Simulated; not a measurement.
# Te4Sn4FeKF3, PBE: a self-consistent calculation at fixed positions

Program: an electronic-structure code (development build), plane waves with its own PAW datasets. The cell is a stack of two films. It was generated, and needn't be a real material.

## Input

Lengths are in Å, energies in eV and positions fractional. Keys for the starting density, mixing and convergence are left out.

```yaml
crystal:
  lattice:
    - [4.340219, 0.134852, 0.012233]
    - [-0.134852, -4.439333, -0.006799]
    - [0.051918, 0.028856, 18.146689]
  atoms:
    - { symbol: Te, position: [0.410074, 0.573178, 0.094913] }
    - { symbol: Te, position: [0.92192, 0.073097, 0.289701] }
    - { symbol: Te, position: [0.444571, 0.575533, 0.463884] }
    - { symbol: Te, position: [0.893451, 0.054946, 0.656886] }
    - { symbol: Sn, position: [0.897397, 0.062066, 0.098366] }
    - { symbol: Sn, position: [0.381162, 0.56276, 0.291042] }
    - { symbol: Sn, position: [0.92253, 0.062747, 0.466631] }
    - { symbol: Sn, position: [0.362506, 0.567146, 0.660907] }
    - { symbol: Fe, position: [0.259111, 0.052597, 0.821167] }
    - { symbol: K, position: [0.745711, 0.497286, 0.928073] }
    - { symbol: F, position: [0.269977, 0.539947, 0.835321] }
    - { symbol: F, position: [0.762187, 0.034244, 0.828675] }
    - { symbol: F, position: [0.223614, 0.037123, 0.924208] }
kpoints:
  mp_grid: { grid: [4, 4, 1], shift: [0.5, 0.5, 0.5] }
magnetization:
  spin_polarized: false
scf:
  occupations: { method: fermi_dirac, width: 0.0192 }
  lower_state_search: "off"
hamiltonian:
  pseudopotentials: { kind: paw }
  xc: pbe
basis:
  ecutwfc: 420
```

## Result

- Free energy: -60460.8818 eV per cell, -4650.8371 eV per atom (its zero depends on the PAW datasets)
- Energy extrapolated to zero smearing: -60460.8795 eV per cell
- Valence electrons: 166
- k-points at the start of the run: 8
- Spin: not polarised

Electrons near each atom are the smooth valence density's integral over a sphere (radii in Å: Te 1.40, Sn 1.40, Fe 1.40, K 1.40, F 0.96). The spheres may overlap, only waves up to 11 Å⁻¹ are summed, and the values aren't ionic charges.

| Atom | Electrons |
|---|---|
| Te 1 | 14.12 |
| Te 2 | 14.11 |
| Te 3 | 14.11 |
| Te 4 | 14.07 |
| Sn 5 | 12.04 |
| Sn 6 | 12.08 |
| Sn 7 | 12.06 |
| Sn 8 | 12.03 |
| Fe 9 | 15.28 |
| K 10 | 7.83 |
| F 11 | 6.64 |
| F 12 | 6.65 |
| F 13 | 6.67 |

Long-wave Fourier components of the smooth valence density, as its integral over the cell times exp(-iG·r), in electrons:

| h k l | d, Å | Re | Im |
|---|---|---|---|
| 0 0 1 | 18.146 | -0.08 | 6.47 |
| 0 0 2 | 9.073 | -8.35 | 9.59 |
| 0 0 3 | 6.049 | -8.47 | -7.72 |
| 0 0 4 | 4.537 | -18.3 | -11.5 |
| 0 1 0 | 4.433 | 12.9 | -3.89 |
| 1 0 0 | 4.334 | 1.42 | -14.1 |
| 0 1 -1 | 4.309 | -0.85 | -15.6 |
| 0 1 1 | 4.303 | 7.27 | 9.60 |
| 1 0 1 | 4.221 | 9.07 | -5.84 |
| 1 0 -1 | 4.210 | -12.5 | -6.53 |
| 0 1 -2 | 3.987 | -16.9 | -3.45 |
| 0 1 2 | 3.978 | -6.25 | 12.6 |
| 1 0 2 | 3.919 | 5.45 | 8.61 |
| 1 0 -2 | 3.902 | -15.5 | 10.6 |

This state isn't known to be the ground state.
